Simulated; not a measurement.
# Rh2F6, r2SCAN +U with spin-orbit coupling: a self-consistent calculation at fixed positions

Program: an electronic-structure code (development build), plane waves with its own PAW datasets. The cell is a known structure type with other elements put in, then strained and with its atoms displaced. It was generated, and needn't be a real material.

## Input

Lengths are in Å, energies in eV and positions fractional. Keys for the starting density, mixing and convergence are left out.

```yaml
crystal:
  lattice:
    - [2.264042, -4.478373, -0.011739]
    - [2.345663, -1.546588, -4.219214]
    - [5.189452, 0.115401, -0.024223]
  atoms:
    - { symbol: Rh, position: [0.003026, 0.998996, 0.984186], spin: 1, spin_axis: [0.99974, 0.02223, -0.00467] }
    - { symbol: Rh, position: [0.494569, 0.491131, 0.495735], spin: 1, spin_axis: [0.99974, 0.02223, -0.00467] }
    - { symbol: F, position: [0.350608, 0.756834, 0.738464] }
    - { symbol: F, position: [0.156545, 0.342629, 0.751086] }
    - { symbol: F, position: [0.748018, 0.158788, 0.74708] }
    - { symbol: F, position: [0.648279, 0.257102, 0.243428] }
    - { symbol: F, position: [0.842882, 0.654965, 0.237729] }
    - { symbol: F, position: [0.24005, 0.856987, 0.256763] }
kpoints:
  mp_grid: { grid: [4, 4, 4], shift: [0.5, 0.5, 0.0] }
magnetization:
  noncollinear: true
  spin_orbit: true
scf:
  occupations: { method: fermi_dirac }
hamiltonian:
  pseudopotentials: { kind: paw_fr }
  xc: r2scan
  hubbard:
    projectors: all-electron-ortho-atomic
    sites: [{ species: Rh, l: d, u_eff: 1.47 }]
basis:
  ecutwfc: 500
```

## Result

- Free energy: -17669.1590 eV per cell, -2208.6449 eV per atom (its zero depends on the PAW datasets)
- Energy extrapolated to zero smearing: -17669.1588 eV per cell
- Valence electrons: 76
- k-points at the start of the run: 64
- Spin: spinor wavefunctions, with every site's spin moment under 0.01 μB

Electrons near each atom are the smooth valence density's integral over a sphere (radii in Å: Rh 1.40, F 0.96). The spheres may overlap, only waves up to 11 Å⁻¹ are summed, and the values aren't ionic charges.

| Atom | Electrons |
|---|---|
| Rh 1 | 17.17 |
| Rh 2 | 17.22 |
| F 3 | 6.81 |
| F 4 | 6.83 |
| F 5 | 6.92 |
| F 6 | 6.83 |
| F 7 | 6.79 |
| F 8 | 6.84 |

Eigenvalues of the Hubbard occupation matrices (spin and orbital together):

- Rh 1 4d: 0.31 0.31 0.32 0.32 0.98 0.98 0.98 0.98 0.99 0.99
- Rh 2 4d: 0.31 0.31 0.32 0.32 0.98 0.98 0.98 0.98 0.99 0.99

Long-wave Fourier components of the smooth valence density, as the integral over the cell of the density times exp(-iG·r), in electrons:

| h k l | d, Å | Re | Im |
|---|---|---|---|
| 0 0 1 | 4.440 | -0.11 | 0.94 |
| 1 0 0 | 4.232 | -0.20 | -0.68 |
| 0 1 0 | 4.208 | 0.33 | -1.03 |
| 1 1 1 | 4.068 | -0.61 | -0.10 |
| 1 1 0 | 3.716 | 31.6 | 0.32 |
| 0 1 1 | 3.698 | 31.1 | 1.94 |
| 1 0 1 | 3.582 | 31.4 | 2.31 |
| 1 0 -1 | 2.720 | 13.0 | 0.15 |
| 0 1 -1 | 2.660 | 11.9 | -1.08 |
| 1 1 2 | 2.583 | 11.9 | 3.48 |
| 1 -1 0 | 2.563 | 6.23 | -1.52 |
| 1 2 1 | 2.533 | 5.05 | 1.98 |
| 2 1 1 | 2.505 | 4.33 | 1.50 |
| 1 1 -1 | 2.320 | -0.99 | -0.92 |

This state isn't known to be the ground state.
